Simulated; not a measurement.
# O6Ge2Cu2, a composed functional: a self-consistent calculation at fixed positions

Program: an electronic-structure code (development build), plane waves with its own PAW datasets. The cell is strained, with displaced atoms. It was generated, and needn't be a real material.

## Input

Lengths are in Å, energies in eV and positions fractional. Keys for the starting density, mixing and convergence are left out.

```yaml
crystal:
  lattice:
    - [4.717067, -0.013255, -0.006347]
    - [-0.023341, 8.306005, 0.049227]
    - [-0.003881, 0.017093, 2.892771]
  atoms:
    - { symbol: O, position: [0.848435, 0.241223, 0.037152] }
    - { symbol: O, position: [0.155847, 0.761349, 0.054478] }
    - { symbol: O, position: [0.279773, 0.086694, 0.497612] }
    - { symbol: O, position: [0.733169, 0.916169, 0.519173] }
    - { symbol: O, position: [0.284853, 0.419158, 0.514355] }
    - { symbol: O, position: [0.724347, 0.589235, 0.490664] }
    - { symbol: Ge, position: [0.094955, 0.234877, 0.474843] }
    - { symbol: Ge, position: [0.911936, 0.739546, 0.493919] }
    - { symbol: Cu, position: [0.46461, 0.006424, 0.986863] }
    - { symbol: Cu, position: [0.474946, 0.488778, 0.970258] }
kpoints:
  mp_grid: { grid: [4, 2, 6], shift: [0.0, 0.0, 0.5] }
magnetization:
  spin_polarized: false
scf:
  occupations: { method: fermi_dirac, width: 0.1068 }
  lower_state_search: "off"
hamiltonian:
  pseudopotentials: { kind: paw }
  xc: { exchange: rpw86, correlation: pbe }
basis:
  ecutwfc: 420
```

## Result

- Free energy: -25391.0448 eV per cell, -2539.1045 eV per atom (its zero depends on the PAW datasets)
- Energy extrapolated to zero smearing: -25390.9618 eV per cell
- Valence electrons: 102
- k-points at the start of the run: 24
- Spin: not polarised

Electrons near each atom are the smooth valence density's integral over a sphere (radii in Å: O 0.95, Ge 1.40, Cu 1.40). The spheres may overlap, only waves up to 11 Å⁻¹ are summed, and the values aren't ionic charges.

| Atom | Electrons |
|---|---|
| O 1 | 5.74 |
| O 2 | 5.75 |
| O 3 | 6.11 |
| O 4 | 5.77 |
| O 5 | 5.87 |
| O 6 | 5.98 |
| Ge 7 | 15.67 |
| Ge 8 | 15.81 |
| Cu 9 | 19.23 |
| Cu 10 | 19.46 |

Long-wave Fourier components of the smooth valence density, as the integral over the cell of the density times exp(-iG·r), in electrons:

| h k l | d, Å | Re | Im |
|---|---|---|---|
| 0 1 0 | 8.306 | 1.15 | -1.76 |
| 1 0 0 | 4.717 | -10.9 | -6.58 |
| 0 2 0 | 4.153 | 10.2 | -2.71 |
| 1 -1 0 | 4.112 | 15.2 | -4.12 |
| 1 1 0 | 4.092 | -12.8 | 0.37 |
| 1 -2 0 | 3.126 | -51.8 | -2.12 |
| 1 2 0 | 3.108 | -50.5 | -8.56 |
| 0 0 1 | 2.893 | 0.51 | 0.07 |
| 0 3 0 | 2.768 | -2.17 | -4.80 |
| 0 1 1 | 2.742 | 0.12 | -3.34 |
| 0 1 -1 | 2.722 | 0.86 | -0.47 |
| 1 0 -1 | 2.469 | -32.6 | 1.50 |
| 1 0 1 | 2.463 | -33.1 | -10.9 |
| 1 -3 0 | 2.393 | 11.4 | -2.22 |

This state isn't known to be the ground state.
